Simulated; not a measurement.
# Ge4Ce2, PBE: a self-consistent calculation at fixed positions

Program: an electronic-structure code (development build), plane waves with its own PAW datasets. The cell is strained, with displaced atoms. It was generated, and needn't be a real material.

## Input

Lengths are in Å, energies in eV and positions fractional. Keys for the starting density, mixing and convergence are left out.

```yaml
crystal:
  lattice:
    - [0.053553, 4.367384, -0.00445]
    - [4.101164, 0.053553, 0.052241]
    - [1.989369, 2.217964, -6.630439]
  atoms:
    - { symbol: Ge, position: [0.453525, 0.465987, 0.166034] }
    - { symbol: Ge, position: [0.152382, 0.675489, 0.657567] }
    - { symbol: Ge, position: [0.351582, 0.886066, 0.338798] }
    - { symbol: Ge, position: [0.549607, 0.416825, 0.846368] }
    - { symbol: Ce, position: [0.943577, 0.054251, 0.015809] }
    - { symbol: Ce, position: [0.682855, 0.274209, 0.512575] }
kpoints:
  mp_grid: { grid: [4, 5, 3], shift: [0.5, 0.0, 0.0] }
magnetization:
  spin_polarized: true
scf:
  occupations: { method: fermi_dirac }
hamiltonian:
  pseudopotentials: { kind: paw }
  xc: pbe
basis:
  ecutwfc: 420
```

## Result

- Free energy: -30331.2495 eV per cell, -5055.2082 eV per atom (its zero depends on the PAW datasets)
- Energy extrapolated to zero smearing: -30331.0725 eV per cell
- Valence electrons: 80
- k-points at the start of the run: 30
- Spin: collinear
- Total spin moment of the cell: about 0.7 μB

Electrons near each atom are the smooth valence density's integral over a sphere (radii in Å: Ge 1.40, Ce 1.40). The spheres may overlap, only waves up to 11 Å⁻¹ are summed, and the values aren't ionic charges. The spin moments are the program's own, from other spheres that don't overlap.

| Atom | Electrons | Spin moment, μB |
|---|---|---|
| Ge 1 | 13.48 | 0.00 |
| Ge 2 | 13.41 | 0.00 |
| Ge 3 | 13.60 | 0.00 |
| Ge 4 | 13.51 | 0.01 |
| Ce 5 | 9.54 | 0.29 |
| Ce 6 | 9.54 | 0.22 |

Long-wave Fourier components of the smooth valence density, as the integral over the cell of the density times exp(-iG·r), in electrons:

| h k l | d, Å | Re | Im |
|---|---|---|---|
| 0 0 1 | 6.653 | -0.09 | -0.86 |
| 1 0 1 | 4.152 | -7.94 | 17.1 |
| 1 0 0 | 4.145 | -18.1 | -9.18 |
| 0 1 0 | 3.946 | -11.8 | 0.33 |
| 0 1 1 | 3.889 | -4.57 | -19.7 |
| 0 0 2 | 3.326 | -6.72 | -1.49 |
| 1 0 2 | 3.116 | 6.20 | 1.41 |
| 1 0 -1 | 3.107 | 1.45 | -3.33 |
| 0 1 -1 | 3.050 | -6.66 | 0.13 |
| 1 1 1 | 3.027 | -6.18 | 6.37 |
| 0 1 2 | 2.972 | 13.5 | 0.94 |
| 1 -1 0 | 2.951 | -3.22 | -9.44 |
| 1 1 0 | 2.773 | 30.0 | 6.49 |
| 1 1 2 | 2.737 | 16.1 | -4.28 |

This state isn't known to be the ground state. An open f shell has many self-consistent states, and a run often ends in a higher one.
